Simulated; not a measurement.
# Ba2F2Zn2Sb2, r2SCAN: a self-consistent calculation at fixed positions

Program: an electronic-structure code (development build), plane waves with its own PAW datasets. The cell matches entry 7203813 of the Crystallography Open Database, at 1.010 times its volume per atom.

## Input

Lengths are in Å, energies in eV and positions fractional. Keys for the starting density, mixing and convergence are left out.

```yaml
crystal:
  lattice:
    - [4.453299, 0.0, 0.0]
    - [0.0, 4.453299, 0.0]
    - [0.0, 0.0, 9.811848]
  atoms:
    - { symbol: Ba, position: [0.75, 0.75, 0.35079] }
    - { symbol: Ba, position: [0.25, 0.25, 0.64921] }
    - { symbol: F, position: [0.25, 0.75, 0.5] }
    - { symbol: F, position: [0.75, 0.25, 0.5] }
    - { symbol: Zn, position: [0.25, 0.75, 0.0] }
    - { symbol: Zn, position: [0.75, 0.25, 0.0] }
    - { symbol: Sb, position: [0.25, 0.25, 0.16604] }
    - { symbol: Sb, position: [0.75, 0.75, 0.83396] }
kpoints:
  mp_grid: { grid: [4, 4, 2], shift: [0.5, 0.5, 0.5] }
magnetization:
  spin_polarized: false
scf:
  occupations: { method: fermi_dirac }
  lower_state_search: "off"
hamiltonian:
  pseudopotentials: { kind: paw }
  xc: r2scan
basis:
  ecutwfc: 500
```

## Result

- Free energy: -33208.4189 eV per cell, -4151.0524 eV per atom (its zero depends on the PAW datasets)
- Energy extrapolated to zero smearing: -33208.4189 eV per cell
- Valence electrons: 88
- k-points at the start of the run: 3
- Spin: not polarised

Electrons near each atom are the smooth valence density's integral over a sphere (radii in Å: Ba 1.40, F 0.96, Zn 1.40, Sb 1.40). The spheres may overlap, only waves up to 11 Å⁻¹ are summed, and the values aren't ionic charges.

| Atom | Electrons |
|---|---|
| Ba 1 | 7.33 |
| Ba 2 | 7.33 |
| F 3 | 6.73 |
| F 4 | 6.73 |
| Zn 5 | 11.16 |
| Zn 6 | 11.16 |
| Sb 7 | 13.23 |
| Sb 8 | 13.23 |

Long-wave Fourier components of the smooth valence density, as its integral over the cell times exp(-iG·r), in electrons:

| h k l | d, Å | Re | Im |
|---|---|---|---|
| 0 0 1 | 9.812 | 13.1 | 0.00 |
| 0 0 2 | 4.906 | 17.8 | 0.00 |
| 0 1 1 | 4.055 | -10.7 | 0.00 |
| 0 1 -1 | 4.055 | 10.7 | 0.00 |
| 1 0 1 | 4.055 | -10.7 | 0.00 |
| 1 0 -1 | 4.055 | 10.7 | 0.00 |
| 0 1 2 | 3.297 | -24.4 | 0.00 |
| 0 1 -2 | 3.297 | 24.4 | 0.00 |
| 1 0 2 | 3.297 | -24.4 | 0.00 |
| 1 0 -2 | 3.297 | 24.4 | 0.00 |
| 0 0 3 | 3.271 | -5.56 | 0.00 |
| 1 1 0 | 3.149 | 2.71 | 0.00 |
| 1 -1 0 | 3.149 | -2.71 | 0.00 |
| 1 1 1 | 2.998 | 0.87 | 0.00 |

This state isn't known to be the ground state.
